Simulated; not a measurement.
# Ni6C2, r2SCAN: a self-consistent calculation at fixed positions

Program: an electronic-structure code (development build), plane waves with its own PAW datasets. The cell is a slab in vacuum. It was generated, and needn't be a real material.

## Input

Lengths are in Å, energies in eV and positions fractional. Keys for the starting density, mixing and convergence are left out.

```yaml
crystal:
  lattice:
    - [4.96433, 0.0, 0.0]
    - [2.050418, -4.065089, 0.0]
    - [0.0, 0.0, 20.34375971]
  atoms:
    - { symbol: Ni, position: [0.712034, 0.642784, 0.45105368] }
    - { symbol: Ni, position: [0.466323, 0.770949, 0.58218146] }
    - { symbol: Ni, position: [0.589587, 0.153152, 0.50374671] }
    - { symbol: Ni, position: [0.229527, 0.215677, 0.41781854] }
    - { symbol: Ni, position: [0.125528, 0.771844, 0.47472645] }
    - { symbol: Ni, position: [0.074627, 0.301963, 0.53664743] }
    - { symbol: C, position: [0.844311, 0.743242, 0.51865151] }
    - { symbol: C, position: [0.525277, 0.390602, 0.43114907] }
kpoints:
  mp_grid: { grid: [4, 5, 1], shift: [0.5, 0.5, 0.0] }
magnetization:
  spin_polarized: false
scf:
  occupations: { method: gaussian, width: 0.0124 }
  lower_state_search: "off"
hamiltonian:
  pseudopotentials: { kind: paw }
  xc: r2scan
efield:
  axis: 3
  dipole_correction: true
  amplitude: 0.099
basis:
  ecutwfc: 500
```

## Result

- Free energy: -35565.7215 eV per cell, -4445.7152 eV per atom (its zero depends on the PAW datasets)
- Energy extrapolated to zero smearing: -35565.7200 eV per cell
- Valence electrons: 116
- k-points at the start of the run: 10
- Spin: not polarised

Electrons near each atom are the smooth valence density's integral over a sphere (radii in Å: Ni 1.38, C 1.06). The spheres may overlap, only waves up to 11 Å⁻¹ are summed, and the values aren't ionic charges.

| Atom | Electrons |
|---|---|
| Ni 1 | 18.60 |
| Ni 2 | 17.17 |
| Ni 3 | 18.56 |
| Ni 4 | 17.57 |
| Ni 5 | 18.19 |
| Ni 6 | 17.83 |
| C 7 | 4.51 |
| C 8 | 3.81 |

Long-wave Fourier components of the smooth valence density, as its integral over the cell times exp(-iG·r), in electrons:

| h k l | d, Å | Re | Im |
|---|---|---|---|
| 0 0 1 | 20.344 | -109 | -4.96 |
| 0 0 2 | 10.172 | 88.2 | 9.00 |
| 0 0 3 | 6.781 | -60.3 | -11.5 |
| 0 0 4 | 5.086 | 31.4 | 12.1 |
| 1 0 0 | 4.432 | -6.52 | -10.3 |
| 1 0 1 | 4.331 | 2.99 | 3.60 |
| 1 0 -1 | 4.331 | 6.65 | 13.0 |
| 0 0 5 | 4.069 | -7.63 | -11.1 |
| 0 1 0 | 4.065 | -0.76 | 1.35 |
| 1 0 2 | 4.063 | 2.24 | 4.61 |
| 1 0 -2 | 4.063 | -2.90 | -10.6 |
| 1 1 0 | 4.035 | -21.9 | -15.5 |
| 0 1 1 | 3.986 | -5.57 | 0.91 |
| 0 1 -1 | 3.986 | 6.88 | -3.11 |

This state isn't known to be the ground state.
